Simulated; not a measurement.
# TmH2, PBE: a self-consistent calculation at fixed positions

Program: an electronic-structure code (development build), plane waves with its own PAW datasets. The cell matches entry 9009047 of the Crystallography Open Database, at 0.990 times its volume per atom.

## Input

Lengths are in Å, energies in eV and positions fractional. Keys for the starting density, mixing and convergence are left out.

```yaml
crystal:
  lattice:
    - [0.0, 2.536133, 2.536133]
    - [2.536133, 0.0, 2.536133]
    - [2.536133, 2.536133, 0.0]
  atoms:
    - { symbol: Tm, position: [0.0, 0.0, 0.0] }
    - { symbol: H, position: [0.25, 0.25, 0.25] }
    - { symbol: H, position: [0.75, 0.75, 0.75] }
kpoints:
  mp_grid: { grid: [6, 6, 6], shift: [0.0, 0.0, 0.0] }
magnetization:
  spin_polarized: false
scf:
  occupations: { method: fermi_dirac }
  lower_state_search: "off"
hamiltonian:
  pseudopotentials: { kind: paw }
  xc: pbe
basis:
  ecutwfc: 420
```

## Result

- Free energy: -12944.8719 eV per cell, -4314.9573 eV per atom (its zero depends on the PAW datasets)
- Energy extrapolated to zero smearing: -12944.6916 eV per cell
- Valence electrons: 25
- k-points at the start of the run: 16
- Spin: not polarised

Electrons near each atom are the smooth valence density's integral over a sphere (radii in Å: Tm 1.40, H 0.66). The spheres may overlap, only waves up to 11 Å⁻¹ are summed, and the values aren't ionic charges.

| Atom | Electrons |
|---|---|
| Tm 1 | 20.95 |
| H 2 | 0.71 |
| H 3 | 0.71 |

Long-wave Fourier components of the smooth valence density, as its integral over the cell times exp(-iG·r), in electrons:

| h k l | d, Å | Re | Im |
|---|---|---|---|
| 0 0 1 | 2.929 | 15.6 | 0.00 |
| 0 1 0 | 2.929 | 15.6 | 0.00 |
| 1 0 0 | 2.929 | 15.6 | 0.00 |
| 1 1 1 | 2.929 | 15.6 | 0.00 |
| 0 1 1 | 2.536 | 12.8 | 0.00 |
| 1 0 1 | 2.536 | 12.8 | 0.00 |
| 1 1 0 | 2.536 | 12.8 | 0.00 |
| 0 1 -1 | 1.793 | 11.2 | 0.00 |
| 1 0 -1 | 1.793 | 11.2 | 0.00 |
| 1 1 2 | 1.793 | 11.2 | 0.00 |
| 1 -1 0 | 1.793 | 11.2 | 0.00 |
| 1 2 1 | 1.793 | 11.2 | 0.00 |
| 2 1 1 | 1.793 | 11.2 | 0.00 |
| 0 1 2 | 1.529 | 8.38 | 0.00 |

This state isn't known to be the ground state.
